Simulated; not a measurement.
# Si2Pt2Th, r2SCAN: a self-consistent calculation at fixed positions

Program: an electronic-structure code (development build), plane waves with its own PAW datasets. The cell is a known structure type with other elements put in, at an estimated volume, with no exact symmetry. It was generated, and needn't be a real material.

## Input

Lengths are in Å, energies in eV and positions fractional. Keys for the starting density, mixing and convergence are left out.

```yaml
crystal:
  lattice:
    - [0.0006284, 4.20585459, 0.01113766]
    - [4.2287524, 0.0006284, 0.01063454]
    - [2.10246314, 2.09043664, -4.86665831]
  atoms:
    - { symbol: Si, position: [0.373329, 0.381582, 0.258421] }
    - { symbol: Si, position: [0.618355, 0.611355, 0.766729] }
    - { symbol: Pt, position: [0.747361, 0.254255, 0.503689] }
    - { symbol: Pt, position: [0.238369, 0.736791, 0.515618] }
    - { symbol: Th, position: [0.01409, 0.000471, 0.999055] }
kpoints:
  mp_grid: { grid: [5, 5, 4], shift: [0.5, 0.0, 0.0] }
magnetization:
  spin_polarized: false
scf:
  occupations: { method: fermi_dirac, width: 0.0128 }
  lower_state_search: "off"
hamiltonian:
  pseudopotentials: { kind: paw }
  xc: r2scan
basis:
  ecutwfc: 500
```

## Result

- Free energy: -39601.5194 eV per cell, -7920.3039 eV per atom (its zero depends on the PAW datasets)
- Energy extrapolated to zero smearing: -39601.5187 eV per cell
- Valence electrons: 56
- k-points at the start of the run: 51
- Spin: not polarised

Electrons near each atom are the smooth valence density's integral over a sphere (radii in Å: Si 1.40, Pt 1.40, Th 1.40). The spheres may overlap, only waves up to 11 Å⁻¹ are summed, and the values aren't ionic charges.

| Atom | Electrons |
|---|---|
| Si 1 | 3.93 |
| Si 2 | 3.91 |
| Pt 3 | 17.36 |
| Pt 4 | 17.37 |
| Th 5 | 8.52 |

Long-wave Fourier components of the smooth valence density, as its integral over the cell times exp(-iG·r), in electrons:

| h k l | d, Å | Re | Im |
|---|---|---|---|
| 0 0 1 | 4.877 | -21.7 | 1.82 |
| 0 1 0 | 3.887 | 1.52 | -0.12 |
| 0 1 1 | 3.873 | 3.70 | 0.15 |
| 1 0 0 | 3.870 | 3.82 | -0.57 |
| 1 0 1 | 3.855 | 3.32 | -0.35 |
| 1 1 1 | 2.982 | -15.9 | -0.66 |
| 1 -1 0 | 2.982 | -15.9 | -0.68 |
| 0 1 -1 | 2.584 | 5.09 | 0.20 |
| 1 0 -1 | 2.579 | 2.16 | -0.29 |
| 0 1 2 | 2.571 | 3.79 | -0.12 |
| 1 0 2 | 2.566 | 2.46 | -0.23 |
| 1 1 0 | 2.553 | 20.9 | 1.12 |
| 1 -1 -1 | 2.544 | 20.7 | 1.19 |
| 1 -1 1 | 2.544 | 20.8 | -1.00 |

This state isn't known to be the ground state.
